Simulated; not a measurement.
# SnVNi2, HSE06: a self-consistent calculation at fixed positions

Program: an electronic-structure code (development build), plane waves with its own PAW datasets. The cell is a known structure type with other elements put in, at an estimated volume. It was generated, and needn't be a real material.

## Input

Lengths are in Å, energies in eV and positions fractional. Keys for the starting density, mixing and convergence are left out.

```yaml
crystal:
  lattice:
    - [0.0, 2.993472, 2.993472]
    - [2.993472, 0.0, 2.993472]
    - [2.993472, 2.993472, 0.0]
  atoms:
    - { symbol: Sn, position: [0.0, 0.0, 0.0] }
    - { symbol: V, position: [0.5, 0.5, 0.5] }
    - { symbol: Ni, position: [0.25, 0.25, 0.25] }
    - { symbol: Ni, position: [0.75, 0.75, 0.75] }
kpoints:
  mp_grid: { grid: [3, 3, 3], shift: [0, 0, 0] }
magnetization:
  spin_polarized: false
scf:
  occupations: { method: fermi_dirac, width: 0.0524 }
hamiltonian:
  pseudopotentials: { kind: paw }
  xc: hse06
basis:
  ecutwfc: 420
```

## Result

The hybrid ran on the mesh above. Its free energy and density were then corrected to a 5×5×5 mesh, by adding the change that a PBE run showed between the two meshes.

- Free energy: -20615.2406 eV per cell, -5153.8102 eV per atom (its zero depends on the PAW datasets)
- Valence electrons: 63
- k-points at the start of the run: 4
- Spin: not polarised

Electrons near each atom are the smooth valence density's integral over a sphere (radii in Å: Sn 1.40, V 1.40, Ni 1.38). The spheres may overlap, only waves up to 11 Å⁻¹ are summed, and the values aren't ionic charges.

| Atom | Electrons |
|---|---|
| Sn 1 | 12.68 |
| V 2 | 12.22 |
| Ni 3 | 18.04 |
| Ni 4 | 18.04 |

Long-wave Fourier components of the smooth valence density, as its integral over the cell times exp(-iG·r), in electrons:

| h k l | d, Å | Re | Im |
|---|---|---|---|
| 0 1 0 | 3.457 | 0.03 | 0.00 |
| 1 0 0 | 3.457 | 0.03 | 0.00 |
| 1 1 1 | 3.457 | 0.03 | 0.00 |
| 0 0 1 | 3.457 | 0.03 | 0.00 |
| 0 1 1 | 2.994 | -11.0 | 0.00 |
| 1 0 1 | 2.994 | -11.0 | 0.00 |
| 1 1 0 | 2.994 | -11.0 | 0.00 |
| 0 1 -1 | 2.117 | 33.6 | 0.00 |
| 1 0 -1 | 2.117 | 33.6 | 0.00 |
| 1 1 2 | 2.117 | 33.6 | 0.00 |
| 1 2 1 | 2.117 | 33.6 | 0.00 |
| 1 -1 0 | 2.117 | 33.6 | 0.00 |
| 2 1 1 | 2.117 | 33.6 | 0.00 |
| 0 1 2 | 1.805 | -0.42 | 0.00 |

This state isn't known to be the ground state.
